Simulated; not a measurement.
# Dy2Cs2Se6Zn, a composed functional: a self-consistent calculation at fixed positions

Program: an electronic-structure code (development build), plane waves with its own PAW datasets. The cell is a crystal's, with a point defect. It was generated, and needn't be a real material.

## Input

Lengths are in Å, energies in eV and positions fractional. Keys for the starting density, mixing and convergence are left out.

```yaml
crystal:
  lattice:
    - [3.91358, -0.074743, -0.046637]
    - [2.099524, -7.74107, -0.076164]
    - [0.123252, -0.073134, -10.731871]
  atoms:
    - { symbol: Dy, position: [0.00696, 0.012204, 0.999626] }
    - { symbol: Dy, position: [0.010358, 0.997324, 0.49475] }
    - { symbol: Cs, position: [0.754339, 0.514236, 0.74195] }
    - { symbol: Cs, position: [0.276505, 0.494009, 0.243484] }
    - { symbol: Se, position: [0.398902, 0.239398, 0.940292] }
    - { symbol: Se, position: [0.632266, 0.765694, 0.450876] }
    - { symbol: Se, position: [0.614133, 0.76131, 0.053642] }
    - { symbol: Se, position: [0.354307, 0.243562, 0.557693] }
    - { symbol: Se, position: [0.025009, 0.889365, 0.748539] }
    - { symbol: Se, position: [0.946128, 0.124982, 0.252618] }
    - { symbol: Zn, position: [0.544914, 0.918922, 0.251945] }
kpoints:
  mp_grid: { grid: [5, 3, 2], shift: [0.5, 0.0, 0.5] }
magnetization:
  spin_polarized: false
scf:
  occupations: { method: fermi_dirac }
  lower_state_search: "off"
hamiltonian:
  pseudopotentials: { kind: paw }
  xc: { exchange: { b88: 0.25, slater: 0.75 }, correlation: lyp }
basis:
  ecutwfc: 420
```

## Result

- Free energy: -67292.4563 eV per cell, -6117.4960 eV per atom (its zero depends on the PAW datasets)
- Energy extrapolated to zero smearing: -67291.7277 eV per cell
- Valence electrons: 166
- k-points at the start of the run: 15
- Spin: not polarised

Electrons near each atom are the smooth valence density's integral over a sphere (radii in Å: Dy 1.40, Cs 1.40, Se 1.40, Zn 1.40). The spheres may overlap, only waves up to 11 Å⁻¹ are summed, and the values aren't ionic charges.

| Atom | Electrons |
|---|---|
| Dy 1 | 17.98 |
| Dy 2 | 18.00 |
| Cs 3 | 6.68 |
| Cs 4 | 6.68 |
| Se 5 | 14.99 |
| Se 6 | 15.11 |
| Se 7 | 15.04 |
| Se 8 | 14.90 |
| Se 9 | 14.83 |
| Se 10 | 15.11 |
| Zn 11 | 11.41 |

Long-wave Fourier components of the smooth valence density, as its integral over the cell times exp(-iG·r), in electrons:

| h k l | d, Å | Re | Im |
|---|---|---|---|
| 0 0 1 | 10.729 | -0.82 | -10.7 |
| 0 1 0 | 7.699 | 57.8 | 3.62 |
| 0 1 1 | 6.294 | 4.15 | -10.9 |
| 0 1 -1 | 6.217 | -4.96 | 7.58 |
| 0 0 2 | 5.364 | 26.1 | 0.15 |
| 0 1 2 | 4.428 | 17.4 | -0.92 |
| 0 1 -2 | 4.375 | 14.8 | -6.47 |
| 0 2 0 | 3.849 | -4.43 | 7.14 |
| 1 1 0 | 3.825 | 4.80 | -3.12 |
| 1 0 0 | 3.757 | 7.98 | 3.34 |
| 0 2 1 | 3.638 | -13.1 | -8.11 |
| 1 1 1 | 3.632 | -13.4 | 6.74 |
| 0 2 -1 | 3.608 | 12.7 | 0.38 |
| 0 0 3 | 3.576 | 0.20 | 9.39 |

This state isn't known to be the ground state.
